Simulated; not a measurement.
# TePb, a composed functional with spin-orbit coupling: a self-consistent calculation at fixed positions

Program: an electronic-structure code (development build), plane waves with its own PAW datasets. The cell matches entry 1538618 of the Crystallography Open Database, at 1.003 times its volume per atom.

## Input

Lengths are in Å, energies in eV and positions fractional. Keys for the starting density, mixing and convergence are left out.

```yaml
crystal:
  lattice:
    - [0.0, 3.234556, 3.234556]
    - [3.234556, 0.0, 3.234556]
    - [3.234556, 3.234556, 0.0]
  atoms:
    - { symbol: Te, position: [0.5, 0.5, 0.5] }
    - { symbol: Pb, position: [0.0, 0.0, 0.0] }
kpoints:
  mp_grid: { grid: [3, 3, 3], shift: [0, 0, 0] }
magnetization:
  noncollinear: true
  spin_orbit: true
scf:
  occupations: { method: fermi_dirac }
hamiltonian:
  pseudopotentials: { kind: paw_fr }
  xc: { exchange: pbe, correlation: pbe, exx: { coeff: 0.128 } }
basis:
  ecutwfc: 420
```

## Result

The hybrid ran on the mesh above. Its free energy and density were then corrected to a 5×5×5 mesh, by adding the change that a PBE run showed between the two meshes.

- Free energy: -18913.7270 eV per cell, -9456.8635 eV per atom (its zero depends on the PAW datasets)
- Valence electrons: 30
- k-points at the start of the run: 4
- Spin: spinor wavefunctions, with every site's spin moment under 0.01 μB

Electrons near each atom are the smooth valence density's integral over a sphere (radii in Å: Te 1.40, Pb 1.40). The spheres may overlap, only waves up to 11 Å⁻¹ are summed, and the values aren't ionic charges.

| Atom | Electrons |
|---|---|
| Te 1 | 14.10 |
| Pb 2 | 11.89 |

Long-wave Fourier components of the smooth valence density, as its integral over the cell times exp(-iG·r), in electrons:

| h k l | d, Å | Re | Im |
|---|---|---|---|
| 0 1 0 | 3.735 | -2.08 | 0.00 |
| 1 0 0 | 3.735 | -2.08 | 0.00 |
| 1 1 1 | 3.735 | -2.08 | 0.00 |
| 0 0 1 | 3.735 | -2.08 | 0.00 |
| 0 1 1 | 3.235 | 18.0 | 0.00 |
| 1 0 1 | 3.235 | 18.0 | 0.00 |
| 1 1 0 | 3.235 | 18.0 | 0.00 |
| 1 -1 0 | 2.287 | 12.4 | 0.00 |
| 0 1 -1 | 2.287 | 12.4 | 0.00 |
| 1 0 -1 | 2.287 | 12.4 | 0.00 |
| 1 2 1 | 2.287 | 12.4 | 0.00 |
| 2 1 1 | 2.287 | 12.4 | 0.00 |
| 1 1 2 | 2.287 | 12.4 | 0.00 |
| 1 -1 1 | 1.950 | -1.64 | 0.00 |

This state isn't known to be the ground state.
